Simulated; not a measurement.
# LiGaF6, r2SCAN: a self-consistent calculation at fixed positions

Program: an electronic-structure code (development build), plane waves with its own PAW datasets. The cell is a known structure type with other elements put in, at an estimated volume. It was generated, and needn't be a real material.

## Input

Lengths are in Å, energies in eV and positions fractional. Keys for the starting density, mixing and convergence are left out.

```yaml
crystal:
  lattice:
    - [2.587775, 4.482154, 0.0]
    - [-2.587775, 4.482154, 0.0]
    - [0.0, -2.988103, 4.659478]
  atoms:
    - { symbol: Li, position: [0.5, 0.5, 0.5] }
    - { symbol: Ga, position: [0.0, 0.0, 0.0] }
    - { symbol: F, position: [0.2352, 0.8902, 0.7615] }
    - { symbol: F, position: [0.6361, 0.2352, 0.7615] }
    - { symbol: F, position: [0.8902, 0.6361, 0.7615] }
    - { symbol: F, position: [0.7648, 0.1098, 0.2385] }
    - { symbol: F, position: [0.3639, 0.7648, 0.2385] }
    - { symbol: F, position: [0.1098, 0.3639, 0.2385] }
kpoints:
  mp_grid: { grid: [4, 4, 4], shift: [0.0, 0.0, 0.5] }
magnetization:
  spin_polarized: false
scf:
  occupations: { method: gaussian, width: 0.0672 }
  lower_state_search: "off"
hamiltonian:
  pseudopotentials: { kind: paw }
  xc: r2scan
basis:
  ecutwfc: 500
```

## Result

- Free energy: -8851.7462 eV per cell, -1106.4683 eV per atom (its zero depends on the PAW datasets)
- Energy extrapolated to zero smearing: -8851.7094 eV per cell
- Valence electrons: 58
- k-points at the start of the run: 12
- Spin: not polarised

Electrons near each atom are the smooth valence density's integral over a sphere (radii in Å: Li 1.40, Ga 1.40, F 0.96). The spheres may overlap, only waves up to 11 Å⁻¹ are summed, and the values aren't ionic charges.

| Atom | Electrons |
|---|---|
| Li 1 | 2.96 |
| Ga 2 | 13.03 |
| F 3 | 6.60 |
| F 4 | 6.60 |
| F 5 | 6.60 |
| F 6 | 6.60 |
| F 7 | 6.60 |
| F 8 | 6.60 |

Long-wave Fourier components of the smooth valence density, as its integral over the cell times exp(-iG·r), in electrons:

| h k l | d, Å | Re | Im |
|---|---|---|---|
| 0 0 1 | 4.660 | 11.1 | 0.00 |
| 1 1 -1 | 4.268 | 10.7 | 0.00 |
| 0 1 0 | 4.268 | 10.7 | 0.00 |
| 1 0 0 | 4.268 | 10.7 | 0.00 |
| 0 1 -1 | 3.773 | 16.7 | 0.00 |
| 1 1 0 | 3.773 | 16.7 | 0.00 |
| 1 0 -1 | 3.773 | 16.7 | 0.00 |
| 0 1 1 | 2.756 | 6.40 | 0.00 |
| 1 0 1 | 2.756 | 6.40 | 0.00 |
| 1 1 -2 | 2.756 | 6.40 | 0.00 |
| 1 2 -1 | 2.588 | -3.88 | 0.00 |
| 1 -1 0 | 2.588 | -3.88 | 0.00 |
| 2 1 -1 | 2.588 | -3.88 | 0.00 |
| 0 1 -2 | 2.372 | 4.86 | 0.00 |

This state isn't known to be the ground state.
